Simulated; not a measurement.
# ScRu, PBE: a self-consistent calculation at fixed positions

Program: an electronic-structure code (development build), plane waves with its own PAW datasets. The cell is a known structure type with other elements put in, at an estimated volume. It was generated, and needn't be a real material.

## Input

Lengths are in Å, energies in eV and positions fractional. Keys for the starting density, mixing and convergence are left out.

```yaml
crystal:
  lattice:
    - [3.322958, 0.0, 0.0]
    - [0.0, 3.322958, 0.0]
    - [0.0, 0.0, 3.322958]
  atoms:
    - { symbol: Sc, position: [0.0, 0.0, 0.0] }
    - { symbol: Ru, position: [0.5, 0.5, 0.5] }
kpoints:
  mp_grid: { grid: [5, 5, 5], shift: [0.0, 0.0, 0.0] }
magnetization:
  spin_polarized: false
scf:
  occupations: { method: gaussian, width: 0.0386 }
  lower_state_search: "off"
hamiltonian:
  pseudopotentials: { kind: paw }
  xc: pbe
basis:
  ecutwfc: 420
```

## Result

- Free energy: -8015.2294 eV per cell, -4007.6147 eV per atom (its zero depends on the PAW datasets)
- Energy extrapolated to zero smearing: -8015.2270 eV per cell
- Valence electrons: 27
- k-points at the start of the run: 10
- Spin: not polarised

Electrons near each atom are the smooth valence density's integral over a sphere (radii in Å: Sc 1.40, Ru 1.40). The spheres may overlap, only waves up to 11 Å⁻¹ are summed, and the values aren't ionic charges.

| Atom | Electrons |
|---|---|
| Sc 1 | 9.66 |
| Ru 2 | 15.01 |

Long-wave Fourier components of the smooth valence density, as its integral over the cell times exp(-iG·r), in electrons:

| h k l | d, Å | Re | Im |
|---|---|---|---|
| 0 0 1 | 3.323 | -3.68 | 0.00 |
| 0 1 0 | 3.323 | -3.68 | 0.00 |
| 1 0 0 | 3.323 | -3.68 | 0.00 |
| 0 1 1 | 2.350 | 12.3 | 0.00 |
| 0 1 -1 | 2.350 | 12.3 | 0.00 |
| 1 0 1 | 2.350 | 12.3 | 0.00 |
| 1 0 -1 | 2.350 | 12.3 | 0.00 |
| 1 1 0 | 2.350 | 12.3 | 0.00 |
| 1 -1 0 | 2.350 | 12.3 | 0.00 |
| 1 1 1 | 1.919 | -1.51 | 0.00 |
| 1 1 -1 | 1.919 | -1.51 | 0.00 |
| 1 -1 1 | 1.919 | -1.51 | 0.00 |
| 1 -1 -1 | 1.919 | -1.51 | 0.00 |
| 0 0 2 | 1.661 | 6.94 | 0.00 |

This state isn't known to be the ground state.
